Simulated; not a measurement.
# Gd2Mn2Si2, r2SCAN: a self-consistent calculation at fixed positions

Program: an electronic-structure code (development build), plane waves with its own PAW datasets. The cell is strained, with displaced atoms. It was generated, and needn't be a real material.

## Input

Lengths are in Å, energies in eV and positions fractional. Keys for the starting density, mixing and convergence are left out.

```yaml
crystal:
  lattice:
    - [4.089404, -0.017872, 0.001306]
    - [-0.017872, 4.040363, -0.007069]
    - [0.002328, -0.012603, 7.219147]
  atoms:
    - { symbol: Gd, position: [0.248386, 0.253176, 0.673033] }
    - { symbol: Gd, position: [0.751891, 0.769256, 0.347834] }
    - { symbol: Mn, position: [0.769565, 0.266459, 0.999598] }
    - { symbol: Mn, position: [0.233174, 0.76949, 0.009981] }
    - { symbol: Si, position: [0.245642, 0.240667, 0.231887] }
    - { symbol: Si, position: [0.749515, 0.756449, 0.769568] }
kpoints:
  mp_grid: { grid: [5, 5, 3], shift: [0.0, 0.5, 0.0] }
magnetization:
  spin_polarized: false
scf:
  occupations: { method: fermi_dirac, width: 0.0604 }
  lower_state_search: standard
hamiltonian:
  pseudopotentials: { kind: paw }
  xc: r2scan
basis:
  ecutwfc: 500
```

## Result

- Free energy: -27762.5993 eV per cell, -4627.0999 eV per atom (its zero depends on the PAW datasets)
- Energy extrapolated to zero smearing: -27762.5064 eV per cell
- Valence electrons: 74
- k-points at the start of the run: 38
- Spin: not polarised

Electrons near each atom are the smooth valence density's integral over a sphere (radii in Å: Gd 1.40, Mn 1.40, Si 1.40). The spheres may overlap, only waves up to 11 Å⁻¹ are summed, and the values aren't ionic charges.

| Atom | Electrons |
|---|---|
| Gd 1 | 15.89 |
| Gd 2 | 15.88 |
| Mn 3 | 14.37 |
| Mn 4 | 14.38 |
| Si 5 | 3.42 |
| Si 6 | 3.41 |

Long-wave Fourier components of the smooth valence density, as the integral over the cell of the density times exp(-iG·r), in electrons:

| h k l | d, Å | Re | Im |
|---|---|---|---|
| 0 0 1 | 7.219 | 12.0 | 0.26 |
| 1 0 0 | 4.089 | 3.15 | -0.02 |
| 0 1 0 | 4.040 | 1.78 | -0.11 |
| 0 0 2 | 3.610 | 8.51 | 0.08 |
| 1 0 1 | 3.559 | 18.8 | -1.47 |
| 1 0 -1 | 3.557 | -13.9 | -1.20 |
| 0 1 -1 | 3.531 | -18.2 | 0.20 |
| 0 1 1 | 3.520 | 17.2 | -2.85 |
| 1 -1 0 | 2.887 | 2.24 | -0.69 |
| 1 1 0 | 2.861 | -2.10 | -1.07 |
| 1 0 2 | 2.707 | -16.4 | 2.18 |
| 1 0 -2 | 2.705 | 20.6 | 2.39 |
| 0 1 -2 | 2.696 | 15.6 | 1.09 |
| 0 1 2 | 2.687 | -15.9 | 3.21 |

This state isn't known to be the ground state. Spin polarisation was switched off, and a magnetic state may lie much lower.
